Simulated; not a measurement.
# CoBaO3, B3LYP: a self-consistent calculation at fixed positions

Program: an electronic-structure code (development build), plane waves with its own PAW datasets. The cell is a known structure type with other elements put in, at an estimated volume. It was generated, and needn't be a real material.

## Input

Lengths are in Å, energies in eV and positions fractional. Keys for the starting density, mixing and convergence are left out.

```yaml
crystal:
  lattice:
    - [-2.82540765, 0.0, 2.83681488]
    - [0.0, -3.93880865, 0.0]
    - [2.82540765, 0.0, 2.83681488]
  atoms:
    - { symbol: Co, position: [0.0, 0.0, 0.0] }
    - { symbol: Ba, position: [0.517, 0.5, 0.517] }
    - { symbol: O, position: [0.021, 0.5, 0.021] }
    - { symbol: O, position: [0.031, 0.0, 0.539] }
    - { symbol: O, position: [0.539, 0.0, 0.031] }
kpoints:
  mp_grid: { grid: [3, 3, 3], shift: [0, 0, 0] }
magnetization:
  spin_polarized: false
scf:
  occupations: { method: methfessel_paxton, width: 0.0672 }
hamiltonian:
  pseudopotentials: { kind: paw }
  xc: b3lyp
basis:
  ecutwfc: 420
```

## Result

The hybrid ran on the mesh above. Its free energy and density were then corrected to a 5×5×5 mesh, by adding the change that a BLYP run showed between the two meshes.

- Free energy: -12805.1631 eV per cell, -2561.0326 eV per atom (its zero depends on the PAW datasets)
- Valence electrons: 45
- k-points at the start of the run: 8
- Spin: not polarised

Electrons near each atom are the smooth valence density's integral over a sphere (radii in Å: Co 1.39, Ba 1.40, O 0.95). The spheres may overlap, only waves up to 11 Å⁻¹ are summed, and the values aren't ionic charges.

| Atom | Electrons |
|---|---|
| Co 1 | 17.17 |
| Ba 2 | 7.40 |
| O 3 | 5.63 |
| O 4 | 5.64 |
| O 5 | 5.64 |

Long-wave Fourier components of the smooth valence density, as its integral over the cell times exp(-iG·r), in electrons:

| h k l | d, Å | Re | Im |
|---|---|---|---|
| 1 0 0 | 4.004 | 13.8 | 0.15 |
| 0 0 1 | 4.004 | 13.8 | 0.15 |
| 0 1 0 | 3.939 | 13.7 | 0.00 |
| 1 0 1 | 2.837 | 11.3 | 1.98 |
| 1 0 -1 | 2.825 | 10.7 | 0.00 |
| 0 1 1 | 2.808 | 10.7 | 0.50 |
| 0 1 -1 | 2.808 | 10.7 | -0.50 |
| 1 1 0 | 2.808 | 10.7 | 0.50 |
| 1 -1 0 | 2.808 | 10.7 | 0.50 |
| 1 1 1 | 2.302 | -1.06 | 4.46 |
| 1 -1 1 | 2.302 | -1.06 | 4.46 |
| 1 1 -1 | 2.296 | -1.93 | 0.00 |
| 1 -1 -1 | 2.296 | -1.93 | 0.00 |
| 2 0 0 | 2.002 | 18.8 | -3.55 |

This state isn't known to be the ground state.
